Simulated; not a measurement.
# RuNi, a composed functional: a self-consistent calculation at fixed positions

Program: an electronic-structure code (development build), plane waves with its own PAW datasets. The cell is a known structure type with other elements put in, then strained and with its atoms displaced. It was generated, and needn't be a real material.

## Input

Lengths are in Å, energies in eV and positions fractional. Keys for the starting density, mixing and convergence are left out.

```yaml
crystal:
  lattice:
    - [2.963991, -0.001705, 0.007074]
    - [-0.001705, 2.939773, -0.005214]
    - [0.007074, -0.005214, 2.963799]
  atoms:
    - { symbol: Ru, position: [0.477521, 0.493117, 0.500901] }
    - { symbol: Ni, position: [0.996557, 0.008447, 0.973334] }
kpoints:
  mp_grid: { grid: [4, 4, 4], shift: [0, 0, 0] }
magnetization:
  spin_polarized: false
scf:
  occupations: { method: fermi_dirac }
hamiltonian:
  pseudopotentials: { kind: paw }
  xc:
    exchange: pbe
    correlation: pbe
    exx: { coeff: 0.288, omega: 0.153 }
basis:
  ecutwfc: 420
```

## Result

The hybrid ran on the mesh above. Its free energy and density were then corrected to a 6×6×6 mesh, by adding the change that a PBE run showed between the two meshes.

- Free energy: -11716.9245 eV per cell, -5858.4623 eV per atom (its zero depends on the PAW datasets)
- Valence electrons: 34
- k-points at the start of the run: 36
- Spin: not polarised

Electrons near each atom are the smooth valence density's integral over a sphere (radii in Å: Ru 1.40, Ni 1.38). The spheres may overlap, only waves up to 11 Å⁻¹ are summed, and the values aren't ionic charges.

| Atom | Electrons |
|---|---|
| Ru 1 | 15.25 |
| Ni 2 | 17.99 |

Long-wave Fourier components of the smooth valence density, as its integral over the cell times exp(-iG·r), in electrons:

| h k l | d, Å | Re | Im |
|---|---|---|---|
| 1 0 0 | 2.964 | 4.17 | -1.05 |
| 0 0 1 | 2.964 | 3.88 | 2.33 |
| 0 1 0 | 2.940 | 4.08 | -1.13 |
| 1 0 1 | 2.101 | 16.8 | 2.89 |
| 0 1 -1 | 2.091 | 16.7 | -2.08 |
| 1 0 -1 | 2.091 | 16.8 | -0.69 |
| 1 -1 0 | 2.088 | 16.9 | 1.41 |
| 1 1 0 | 2.086 | 16.9 | 0.78 |
| 0 1 1 | 2.083 | 16.9 | 1.47 |
| 1 -1 1 | 1.712 | 4.58 | 1.79 |
| 1 1 1 | 1.706 | 4.81 | 0.48 |
| 1 1 -1 | 1.705 | 4.73 | -2.58 |
| 1 -1 -1 | 1.702 | 4.81 | -1.27 |
| 2 0 0 | 1.482 | 10.6 | 1.17 |

This state isn't known to be the ground state.
